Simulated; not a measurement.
# Zr4Bi2, PBE0: a self-consistent calculation at fixed positions

Program: an electronic-structure code (development build), plane waves with its own PAW datasets. The cell is a known structure type with other elements put in, at an estimated volume. It was generated, and needn't be a real material.

## Input

Lengths are in Å, energies in eV and positions fractional. Keys for the starting density, mixing and convergence are left out.

```yaml
crystal:
  lattice:
    - [2.47945, 4.294533, 0.0]
    - [-2.47945, 4.294533, 0.0]
    - [0.0, 0.0, 6.123164]
  atoms:
    - { symbol: Zr, position: [0.0, 0.0, 0.0] }
    - { symbol: Zr, position: [0.0, 0.0, 0.5] }
    - { symbol: Bi, position: [0.3333, 0.3334, 0.25] }
    - { symbol: Bi, position: [0.6666, 0.6667, 0.75] }
    - { symbol: Zr, position: [0.3333, 0.3334, 0.75] }
    - { symbol: Zr, position: [0.6666, 0.6667, 0.25] }
kpoints:
  mp_grid: { grid: [3, 3, 2], shift: [0, 0, 0] }
magnetization:
  spin_polarized: false
scf:
  occupations: { method: fermi_dirac }
hamiltonian:
  pseudopotentials: { kind: paw }
  xc: pbe0
basis:
  ecutwfc: 420
```

## Result

The hybrid ran on the mesh above. Its free energy and density were then corrected to a 4×4×3 mesh, by adding the change that a PBE run showed between the two meshes.

- Free energy: -41538.7416 eV per cell, -6923.1236 eV per atom (its zero depends on the PAW datasets)
- Valence electrons: 78
- k-points at the start of the run: 8
- Spin: not polarised

Electrons near each atom are the smooth valence density's integral over a sphere (radii in Å: Zr 1.40, Bi 1.40). The spheres may overlap, only waves up to 11 Å⁻¹ are summed, and the values aren't ionic charges.

| Atom | Electrons |
|---|---|
| Zr 1 | 10.11 |
| Zr 2 | 10.11 |
| Bi 3 | 13.16 |
| Bi 4 | 13.16 |
| Zr 5 | 10.14 |
| Zr 6 | 10.14 |

Long-wave Fourier components of the smooth valence density, as its integral over the cell times exp(-iG·r), in electrons:

| h k l | d, Å | Re | Im |
|---|---|---|---|
| 0 1 0 | 4.295 | -2.35 | 0.01 |
| 1 0 0 | 4.295 | -2.35 | -0.01 |
| 1 1 0 | 4.295 | -2.33 | 0.00 |
| 0 1 1 | 3.516 | -3.87 | 0.00 |
| 0 1 -1 | 3.516 | 3.87 | 0.00 |
| 1 0 1 | 3.516 | -3.87 | 0.00 |
| 1 0 -1 | 3.516 | 3.87 | 0.00 |
| 1 1 1 | 3.516 | 3.87 | 0.00 |
| 1 1 -1 | 3.516 | -3.87 | 0.00 |
| 0 0 2 | 3.062 | -16.3 | 0.00 |
| 0 1 2 | 2.493 | 19.9 | -0.02 |
| 0 1 -2 | 2.493 | 19.9 | -0.02 |
| 1 0 2 | 2.493 | 19.9 | 0.02 |
| 1 0 -2 | 2.493 | 19.9 | 0.02 |

This state isn't known to be the ground state.
